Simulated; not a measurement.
# Cr5Bi7, r2SCAN: a self-consistent calculation at fixed positions

Program: an electronic-structure code (development build), plane waves with its own PAW datasets. The cell is a crystal's, with a point defect. It was generated, and needn't be a real material.

## Input

Lengths are in Å, energies in eV and positions fractional. Keys for the starting density, mixing and convergence are left out.

```yaml
crystal:
  lattice:
    - [-0.014323, 6.238566, 5.330728]
    - [3.121099, -3.127055, 2.666077]
    - [3.122823, 3.120755, -2.675457]
  atoms:
    - { symbol: Cr, position: [0.134678, 0.113753, 0.854513] }
    - { symbol: Cr, position: [0.620795, 0.615986, 0.363165] }
    - { symbol: Cr, position: [0.382981, 0.384169, 0.635283] }
    - { symbol: Cr, position: [0.870498, 0.853479, 0.113677] }
    - { symbol: Bi, position: [0.320235, 0.845565, 0.450964] }
    - { symbol: Cr, position: [0.821683, 0.34754, 0.997086] }
    - { symbol: Bi, position: [0.080956, 0.289085, 0.443446] }
    - { symbol: Bi, position: [0.577764, 0.751058, 0.912449] }
    - { symbol: Bi, position: [0.176889, 0.7006, 0.025826] }
    - { symbol: Bi, position: [0.685805, 0.171448, 0.512663] }
    - { symbol: Bi, position: [0.413776, 0.206386, 0.076306] }
    - { symbol: Bi, position: [0.925966, 0.733933, 0.577419] }
kpoints:
  mp_grid: { grid: [3, 4, 4], shift: [0.5, 0.5, 0.0] }
magnetization:
  spin_polarized: false
scf:
  occupations: { method: fermi_dirac, width: 0.0542 }
  lower_state_search: "off"
hamiltonian:
  pseudopotentials: { kind: paw }
  xc: r2scan
basis:
  ecutwfc: 500
```

## Result

- Free energy: -103775.0650 eV per cell, -8647.9221 eV per atom (its zero depends on the PAW datasets)
- Energy extrapolated to zero smearing: -103775.0052 eV per cell
- Valence electrons: 175
- k-points at the start of the run: 24
- Spin: not polarised

Electrons near each atom are the smooth valence density's integral over a sphere (radii in Å: Cr 1.40, Bi 1.40). The spheres may overlap, only waves up to 11 Å⁻¹ are summed, and the values aren't ionic charges.

| Atom | Electrons |
|---|---|
| Cr 1 | 13.83 |
| Cr 2 | 13.75 |
| Cr 3 | 13.83 |
| Cr 4 | 13.72 |
| Bi 5 | 13.35 |
| Cr 6 | 13.26 |
| Bi 7 | 13.22 |
| Bi 8 | 13.25 |
| Bi 9 | 13.35 |
| Bi 10 | 13.16 |
| Bi 11 | 13.27 |
| Bi 12 | 13.23 |

Long-wave Fourier components of the smooth valence density, as its integral over the cell times exp(-iG·r), in electrons:

| h k l | d, Å | Re | Im |
|---|---|---|---|
| 1 0 0 | 8.106 | -0.54 | -1.24 |
| 0 0 1 | 4.952 | 0.54 | -0.51 |
| 0 1 0 | 4.947 | -0.76 | 2.96 |
| 1 -1 0 | 4.419 | 16.9 | -7.74 |
| 1 0 1 | 4.410 | 15.6 | 2.84 |
| 1 0 -1 | 4.063 | -2.80 | -0.31 |
| 0 1 -1 | 4.060 | -2.61 | 3.67 |
| 2 0 0 | 4.053 | -4.94 | 1.09 |
| 1 1 0 | 4.051 | -0.11 | -4.38 |
| 1 -1 1 | 3.880 | -2.02 | 0.92 |
| 1 1 -1 | 3.423 | 0.72 | -3.10 |
| 2 -1 0 | 3.297 | -4.89 | -2.39 |
| 2 0 1 | 3.288 | -1.34 | 6.93 |
| 0 1 1 | 3.122 | 16.0 | 3.45 |

This state isn't known to be the ground state.
